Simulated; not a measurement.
# La4CuLiO8, r2SCAN: a self-consistent calculation at fixed positions

Program: an electronic-structure code (development build), plane waves with its own PAW datasets. The cell is a slab in vacuum. It was generated, and needn't be a real material.

## Input

Lengths are in Å, energies in eV and positions fractional. Keys for the starting density, mixing and convergence are left out.

```yaml
crystal:
  lattice:
    - [5.050914, 0.0, 0.0]
    - [0.002176, 10.646659, 0.0]
    - [0.0, 0.0, 12.420412]
  atoms:
    - { symbol: La, position: [0.004426, 0.564028, 0.168262] }
    - { symbol: La, position: [0.009012, 0.909769, 0.125133] }
    - { symbol: La, position: [0.488753, 0.342484, 0.051699] }
    - { symbol: La, position: [0.486827, 0.117712, 0.262188] }
    - { symbol: Cu, position: [0.98302, 0.215506, 0.156375] }
    - { symbol: Li, position: [0.516116, 0.027469, 0.026641] }
    - { symbol: O, position: [0.757387, 0.137723, 0.073221] }
    - { symbol: O, position: [0.236939, 0.331355, 0.199857] }
    - { symbol: O, position: [0.732495, 0.317168, 0.201501] }
    - { symbol: O, position: [0.250121, 0.142769, 0.088578] }
    - { symbol: O, position: [0.989585, 0.672754, 0.032142] }
    - { symbol: O, position: [0.005248, 0.781744, 0.26488] }
    - { symbol: O, position: [0.509884, 0.896299, 0.166637] }
    - { symbol: O, position: [0.507998, 0.570009, 0.153676] }
kpoints:
  mp_grid: { grid: [4, 2, 1], shift: [0.5, 0.5, 0.0] }
magnetization:
  spin_polarized: false
scf:
  occupations: { method: fermi_dirac }
  lower_state_search: "off"
hamiltonian:
  pseudopotentials: { kind: paw }
  xc: r2scan
basis:
  ecutwfc: 500
```

## Result

- Free energy: -36449.3266 eV per cell, -2603.5233 eV per atom (its zero depends on the PAW datasets)
- Energy extrapolated to zero smearing: -36449.2303 eV per cell
- Valence electrons: 114
- k-points at the start of the run: 4
- Spin: not polarised

Electrons near each atom are the smooth valence density's integral over a sphere (radii in Å: La 1.40, Cu 1.40, Li 1.40, O 0.95). The spheres may overlap, only waves up to 11 Å⁻¹ are summed, and the values aren't ionic charges.

| Atom | Electrons |
|---|---|
| La 1 | 8.35 |
| La 2 | 8.23 |
| La 3 | 8.33 |
| La 4 | 8.14 |
| Cu 5 | 20.57 |
| Li 6 | 3.46 |
| O 7 | 5.75 |
| O 8 | 5.66 |
| O 9 | 5.71 |
| O 10 | 5.74 |
| O 11 | 5.60 |
| O 12 | 5.52 |
| O 13 | 5.53 |
| O 14 | 5.48 |

Long-wave Fourier components of the smooth valence density, as the integral over the cell of the density times exp(-iG·r), in electrons:

| h k l | d, Å | Re | Im |
|---|---|---|---|
| 0 0 1 | 12.420 | 60.0 | -80.1 |
| 0 1 0 | 10.647 | 7.51 | -26.0 |
| 0 1 1 | 8.083 | -16.8 | -20.8 |
| 0 1 -1 | 8.083 | 21.3 | -9.33 |
| 0 0 2 | 6.210 | -19.2 | -64.7 |
| 0 1 2 | 5.364 | -20.0 | 2.37 |
| 0 1 -2 | 5.364 | 18.9 | 7.29 |
| 0 2 0 | 5.323 | -19.8 | -10.8 |
| 1 0 0 | 5.051 | 14.8 | 1.17 |
| 0 2 1 | 4.893 | -13.3 | 7.14 |
| 0 2 -1 | 4.893 | -3.29 | -23.1 |
| 1 0 1 | 4.679 | 8.56 | -10.9 |
| 1 0 -1 | 4.679 | 7.94 | 13.6 |
| 1 1 0 | 4.564 | -0.01 | 5.79 |

This state isn't known to be the ground state.
